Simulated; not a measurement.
# O4K2Tb, r2SCAN: a self-consistent calculation at fixed positions

Program: an electronic-structure code (development build), plane waves with its own PAW datasets. The cell is a known structure type with other elements put in, at an estimated volume. It was generated, and needn't be a real material.

## Input

Lengths are in Å, energies in eV and positions fractional. Keys for the starting density, mixing and convergence are left out.

```yaml
crystal:
  lattice:
    - [0.0, 4.36453689, 0.0]
    - [4.36453689, 0.0, 0.0]
    - [2.18226894, 2.18226894, -6.60973163]
  atoms:
    - { symbol: O, position: [0.151, 0.151, 0.698], spin: 0.0 }
    - { symbol: O, position: [0.849, 0.849, 0.302], spin: 0.0 }
    - { symbol: O, position: [0.5, 0.0, 0.0], spin: 0.0 }
    - { symbol: O, position: [0.0, 0.5, 0.0], spin: 0.0 }
    - { symbol: K, position: [0.352, 0.352, 0.296], spin: 0.0 }
    - { symbol: K, position: [0.648, 0.648, 0.704], spin: 0.0 }
    - { symbol: Tb, position: [0.0, 0.0, 0.0], spin: 6.0 }
kpoints:
  mp_grid: { grid: [4, 4, 3], shift: [0.5, 0.5, 0.0] }
magnetization:
  spin_polarized: true
scf:
  occupations: { method: fermi_dirac, width: 0.0118 }
hamiltonian:
  pseudopotentials: { kind: paw }
  xc: r2scan
basis:
  ecutwfc: 500
```

## Result

- Free energy: -15319.0421 eV per cell, -2188.4346 eV per atom (its zero depends on the PAW datasets)
- Energy extrapolated to zero smearing: -15319.0420 eV per cell
- Valence electrons: 61
- k-points at the start of the run: 16
- Spin: collinear
- Total spin moment of the cell: about 7.0 μB

Electrons near each atom are the smooth valence density's integral over a sphere (radii in Å: O 0.95, K 1.40, Tb 1.40). The spheres may overlap, only waves up to 11 Å⁻¹ are summed, and the values aren't ionic charges. The spin moments are the program's own, from other spheres that don't overlap.

| Atom | Electrons | Spin moment, μB |
|---|---|---|
| O 1 | 5.54 | -0.17 |
| O 2 | 5.54 | -0.17 |
| O 3 | 5.61 | 0.49 |
| O 4 | 5.61 | 0.49 |
| K 5 | 7.84 | -0.01 |
| K 6 | 7.84 | -0.01 |
| Tb 7 | 17.29 | 6.22 |

Long-wave Fourier components of the smooth valence density, as its integral over the cell times exp(-iG·r), in electrons:

| h k l | d, Å | Re | Im |
|---|---|---|---|
| 0 0 1 | 6.610 | 20.1 | 0.00 |
| 0 1 0 | 4.144 | 12.4 | 0.00 |
| 0 1 1 | 4.144 | 12.5 | 0.00 |
| 1 0 0 | 4.144 | 12.4 | 0.00 |
| 1 0 1 | 4.144 | 12.5 | 0.00 |
| 0 0 2 | 3.305 | 4.94 | 0.00 |
| 0 1 -1 | 3.101 | 12.6 | 0.00 |
| 1 0 -1 | 3.101 | 12.6 | 0.00 |
| 0 1 2 | 3.101 | 12.6 | 0.00 |
| 1 0 2 | 3.101 | 12.6 | 0.00 |
| 1 1 1 | 3.086 | 21.9 | 0.00 |
| 1 -1 0 | 3.086 | 21.9 | 0.00 |
| 1 1 0 | 2.796 | -3.25 | 0.00 |
| 1 1 2 | 2.796 | -3.29 | 0.00 |

This state isn't known to be the ground state. An open f shell has many self-consistent states, and a run often ends in a higher one.
